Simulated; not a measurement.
# TbGe2CoRu, PBE: a self-consistent calculation at fixed positions

Program: an electronic-structure code (development build), plane waves with its own PAW datasets. The cell is a crystal's, with a point defect. It was generated, and needn't be a real material.

## Input

Lengths are in Å, energies in eV and positions fractional. Keys for the starting density, mixing and convergence are left out.

```yaml
crystal:
  lattice:
    - [-0.000536, 3.914043, -0.041729]
    - [4.01996, -0.000536, -0.045256]
    - [2.067166, 2.009731, -5.12245]
  atoms:
    - { symbol: Tb, position: [0.021108, 0.01305, 0.999913] }
    - { symbol: Ge, position: [0.372326, 0.363456, 0.260626] }
    - { symbol: Ge, position: [0.605652, 0.641244, 0.750795] }
    - { symbol: Co, position: [0.763798, 0.249622, 0.508027] }
    - { symbol: Ru, position: [0.246548, 0.741124, 0.506735] }
kpoints:
  mp_grid: { grid: [5, 5, 4], shift: [0.0, 0.0, 0.0] }
magnetization:
  spin_polarized: false
scf:
  occupations: { method: tetrahedron }
  lower_state_search: "off"
hamiltonian:
  pseudopotentials: { kind: paw }
  xc: pbe
basis:
  ecutwfc: 420
```

## Result

- Free energy: -29535.5359 eV per cell, -5907.1072 eV per atom (its zero depends on the PAW datasets)
- Valence electrons: 80
- k-points at the start of the run: 51
- Spin: not polarised

Electrons near each atom are the smooth valence density's integral over a sphere (radii in Å: Tb 1.40, Ge 1.40, Co 1.39, Ru 1.40). The spheres may overlap, only waves up to 11 Å⁻¹ are summed, and the values aren't ionic charges.

| Atom | Electrons |
|---|---|
| Tb 1 | 16.93 |
| Ge 2 | 13.60 |
| Ge 3 | 13.67 |
| Co 4 | 17.04 |
| Ru 5 | 15.55 |

Long-wave Fourier components of the smooth valence density, as its integral over the cell times exp(-iG·r), in electrons:

| h k l | d, Å | Re | Im |
|---|---|---|---|
| 0 0 1 | 5.077 | -13.7 | 1.37 |
| 0 1 1 | 3.766 | -1.85 | 2.12 |
| 0 1 0 | 3.709 | -1.07 | -3.38 |
| 1 0 1 | 3.678 | -2.27 | -4.59 |
| 1 0 0 | 3.626 | -1.24 | -0.41 |
| 1 -1 0 | 2.805 | 8.16 | 2.40 |
| 1 1 1 | 2.803 | 8.22 | -0.67 |
| 0 1 2 | 2.618 | 21.7 | -5.14 |
| 1 0 2 | 2.587 | 25.7 | 1.74 |
| 0 1 -1 | 2.561 | 24.1 | 2.81 |
| 0 0 2 | 2.539 | 12.0 | -0.57 |
| 1 0 -1 | 2.534 | 21.0 | -3.44 |
| 1 1 2 | 2.486 | 28.2 | -4.23 |
| 1 -1 -1 | 2.456 | 30.5 | -0.66 |

This state isn't known to be the ground state.
